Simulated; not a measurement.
# V2Cl2O2, LDA: a self-consistent calculation at fixed positions

Program: an electronic-structure code (development build), plane waves with its own PAW datasets. The cell matches entry 2106692 of the Crystallography Open Database, at 0.969 times its volume per atom.

## Input

Lengths are in Å, energies in eV and positions fractional. Keys for the starting density, mixing and convergence are left out.

```yaml
crystal:
  lattice:
    - [3.74066928, 0.0, 0.0]
    - [0.0, 3.26566366, 0.0]
    - [0.0, 0.0, 7.82769683]
  atoms:
    - { symbol: V, position: [0.0, 0.5, 0.1148], spin: 2, spin_axis: [1.0, 0.0, 0.0] }
    - { symbol: V, position: [0.5, 0.0, 0.8852], spin: 2, spin_axis: [-0.5, 0.86602, 0.0] }
    - { symbol: Cl, position: [0.0, 0.0, 0.3279] }
    - { symbol: Cl, position: [0.5, 0.5, 0.6721] }
    - { symbol: O, position: [0.0, 0.0, 0.9542] }
    - { symbol: O, position: [0.5, 0.5, 0.0458] }
kpoints:
  mp_grid: { grid: [5, 6, 3], shift: [0.0, 0.0, 0.0] }
magnetization:
  noncollinear: true
  spin_orbit: false
scf:
  occupations: { method: fermi_dirac }
hamiltonian:
  pseudopotentials: { kind: paw }
  xc: lda
basis:
  ecutwfc: 420
```

## Result

- Free energy: -8925.1957 eV per cell, -1487.5326 eV per atom (its zero depends on the PAW datasets)
- Energy extrapolated to zero smearing: -8925.1082 eV per cell
- Valence electrons: 52
- k-points at the start of the run: 24
- Spin: spinor wavefunctions
- Total spin moment of the cell: about (2.0, 3.5, 0.0) μB

Electrons near each atom are the smooth valence density's integral over a sphere (radii in Å: V 1.40, Cl 1.28, O 0.95). The spheres may overlap, only waves up to 11 Å⁻¹ are summed, and the values aren't ionic charges. The spin moments are the program's own, under a smooth weight round each atom that overlaps its neighbours', so an atom can show some of a neighbour's spin and they needn't add up to the total.

| Atom | Electrons | Spin moment (x, y, z), μB |
|---|---|---|
| V 1 | 12.79 | 0.84, 1.45, 0.00 |
| V 2 | 12.79 | 0.83, 1.45, 0.00 |
| Cl 3 | 6.25 | 0.03, 0.05, 0.00 |
| Cl 4 | 6.25 | 0.03, 0.05, 0.00 |
| O 5 | 5.75 | 0.17, 0.29, 0.00 |
| O 6 | 5.75 | 0.17, 0.29, 0.00 |

Long-wave Fourier components of the smooth valence density, as its integral over the cell times exp(-iG·r), in electrons:

| h k l | d, Å | Re | Im |
|---|---|---|---|
| 0 0 1 | 7.828 | 23.0 | 0.00 |
| 0 0 2 | 3.914 | 5.71 | 0.00 |
| 1 0 1 | 3.375 | 0.00 | -16.2 |
| 1 0 -1 | 3.375 | 0.00 | 16.2 |
| 0 1 1 | 3.014 | 0.00 | 7.24 |
| 0 1 -1 | 3.014 | 0.00 | -7.24 |
| 1 0 2 | 2.704 | 0.00 | -5.94 |
| 1 0 -2 | 2.704 | 0.00 | 5.94 |
| 0 0 3 | 2.609 | 2.41 | 0.00 |
| 0 1 2 | 2.507 | 0.00 | 22.7 |
| 0 1 -2 | 2.507 | 0.00 | -22.7 |
| 1 1 0 | 2.460 | -1.62 | 0.00 |
| 1 -1 0 | 2.460 | -1.62 | 0.00 |
| 1 1 1 | 2.347 | -5.23 | 0.00 |

This state isn't known to be the ground state.
